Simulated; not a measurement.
# Ni5Sc, r2SCAN: a self-consistent calculation at fixed positions

Program: an electronic-structure code (development build), plane waves with its own PAW datasets. The cell is a known structure type with other elements put in, then strained and with its atoms displaced. It was generated, and needn't be a real material.

## Input

Lengths are in Å, energies in eV and positions fractional. Keys for the starting density, mixing and convergence are left out.

```yaml
crystal:
  lattice:
    - [2.33332, 3.969855, 0.021362]
    - [-2.339692, 3.973534, -0.000797]
    - [0.018045, 0.009669, 3.976165]
  atoms:
    - { symbol: Ni, position: [0.515111, 0.498162, 0.514887] }
    - { symbol: Ni, position: [0.526581, 0.993943, 0.498944] }
    - { symbol: Ni, position: [0.974519, 0.505268, 0.487644] }
    - { symbol: Sc, position: [0.005108, 0.958936, 0.015074] }
    - { symbol: Ni, position: [0.320618, 0.342496, 0.000749] }
    - { symbol: Ni, position: [0.669136, 0.65401, 0.983822] }
kpoints:
  mp_grid: { grid: [5, 5, 5], shift: [0.5, 0.5, 0.5] }
magnetization:
  spin_polarized: false
scf:
  occupations: { method: fermi_dirac, width: 0.0733 }
  lower_state_search: "off"
hamiltonian:
  pseudopotentials: { kind: paw }
  xc: r2scan
basis:
  ecutwfc: 500
```

## Result

- Free energy: -31368.0536 eV per cell, -5228.0089 eV per atom (its zero depends on the PAW datasets)
- Energy extrapolated to zero smearing: -31367.9917 eV per cell
- Valence electrons: 101
- k-points at the start of the run: 63
- Spin: not polarised

Electrons near each atom are the smooth valence density's integral over a sphere (radii in Å: Ni 1.38, Sc 1.40). The spheres may overlap, only waves up to 11 Å⁻¹ are summed, and the values aren't ionic charges.

| Atom | Electrons |
|---|---|
| Ni 1 | 18.22 |
| Ni 2 | 18.10 |
| Ni 3 | 18.26 |
| Sc 4 | 9.63 |
| Ni 5 | 18.01 |
| Ni 6 | 18.17 |

Long-wave Fourier components of the smooth valence density, as the integral over the cell of the density times exp(-iG·r), in electrons:

| h k l | d, Å | Re | Im |
|---|---|---|---|
| 0 1 0 | 4.030 | -24.9 | 2.74 |
| 1 0 0 | 4.025 | -21.4 | 5.73 |
| 0 0 1 | 3.976 | -7.43 | 0.88 |
| 1 1 0 | 3.972 | -22.2 | -0.11 |
| 1 0 1 | 2.844 | 5.83 | -9.60 |
| 0 1 -1 | 2.838 | 5.10 | 2.10 |
| 0 1 1 | 2.823 | 3.14 | -1.06 |
| 1 1 1 | 2.817 | 7.49 | 3.15 |
| 1 0 -1 | 2.814 | 8.15 | -2.85 |
| 1 1 -1 | 2.803 | 4.72 | 0.69 |
| 1 -1 0 | 2.336 | 16.6 | -2.01 |
| 1 2 0 | 2.305 | 15.7 | 6.46 |
| 2 1 0 | 2.302 | 16.4 | -1.96 |
| 1 -1 1 | 2.023 | 35.0 | 2.81 |

This state isn't known to be the ground state. Spin polarisation was switched off, and a magnetic state may lie much lower.
